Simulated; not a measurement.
# BaTiO3, r2SCANh: a self-consistent calculation at fixed positions

Program: an electronic-structure code (development build), plane waves with its own PAW datasets. The cell is strained, with displaced atoms. It was generated, and needn't be a real material.

## Input

Lengths are in Å, energies in eV and positions fractional. Keys for the starting density, mixing and convergence are left out.

```yaml
crystal:
  lattice:
    - [-4.045421, -0.000118, -0.002757]
    - [0.001887, -2.900153, 2.943511]
    - [0.002055, 2.970941, 3.014057]
  atoms:
    - { symbol: Ba, position: [0.997957, 0.984669, 0.010906], spin: 0.0 }
    - { symbol: Ti, position: [0.497832, 0.499266, 0.517198], spin: 1.0 }
    - { symbol: O, position: [0.003164, 0.505112, 0.476146], spin: 0.0 }
    - { symbol: O, position: [0.494305, 0.000892, 0.491915], spin: 0.0 }
    - { symbol: O, position: [0.497244, 0.498091, 0.985237], spin: 0.0 }
kpoints:
  mp_grid: { grid: [3, 3, 3], shift: [0, 0, 0] }
magnetization:
  spin_polarized: true
scf:
  occupations: { method: fermi_dirac }
hamiltonian:
  pseudopotentials: { kind: paw }
  xc: r2scanh
basis:
  ecutwfc: 500
```

## Result

The hybrid ran on the mesh above. Its free energy and density were then corrected to a 5×4×4 mesh, by adding the change that an r2SCAN run showed between the two meshes.

- Free energy: -10182.3828 eV per cell, -2036.4766 eV per atom (its zero depends on the PAW datasets)
- Valence electrons: 40
- k-points at the start of the run: 14
- Spin: collinear, with every site's spin moment under 0.01 μB

Electrons near each atom are the smooth valence density's integral over a sphere (radii in Å: Ba 1.40, Ti 1.40, O 0.95). The spheres may overlap, only waves up to 11 Å⁻¹ are summed, and the values aren't ionic charges.

| Atom | Electrons |
|---|---|
| Ba 1 | 7.37 |
| Ti 2 | 11.19 |
| O 3 | 5.71 |
| O 4 | 5.69 |
| O 5 | 5.68 |

Long-wave Fourier components of the smooth valence density, as its integral over the cell times exp(-iG·r), in electrons:

| h k l | d, Å | Re | Im |
|---|---|---|---|
| 0 0 1 | 4.232 | -8.46 | 0.02 |
| 0 1 0 | 4.132 | -8.53 | 0.56 |
| 1 0 0 | 4.045 | -8.51 | -0.44 |
| 0 1 1 | 2.978 | 5.80 | -0.81 |
| 0 1 -1 | 2.935 | 5.58 | 1.15 |
| 1 0 -1 | 2.926 | 5.71 | 2.17 |
| 1 0 1 | 2.923 | 5.70 | -1.55 |
| 1 -1 0 | 2.892 | 5.58 | -0.41 |
| 1 1 0 | 2.889 | 5.57 | 0.70 |
| 1 -1 -1 | 2.400 | 7.57 | -1.63 |
| 1 1 1 | 2.397 | 7.53 | 1.76 |
| 1 1 -1 | 2.376 | 7.37 | -1.48 |
| 1 -1 1 | 2.376 | 7.37 | 1.62 |
| 0 0 2 | 2.116 | 15.8 | 0.68 |

This state isn't known to be the ground state. A hybrid can settle in a wrong state on a partly filled d or f shell, so these values are doubtful.
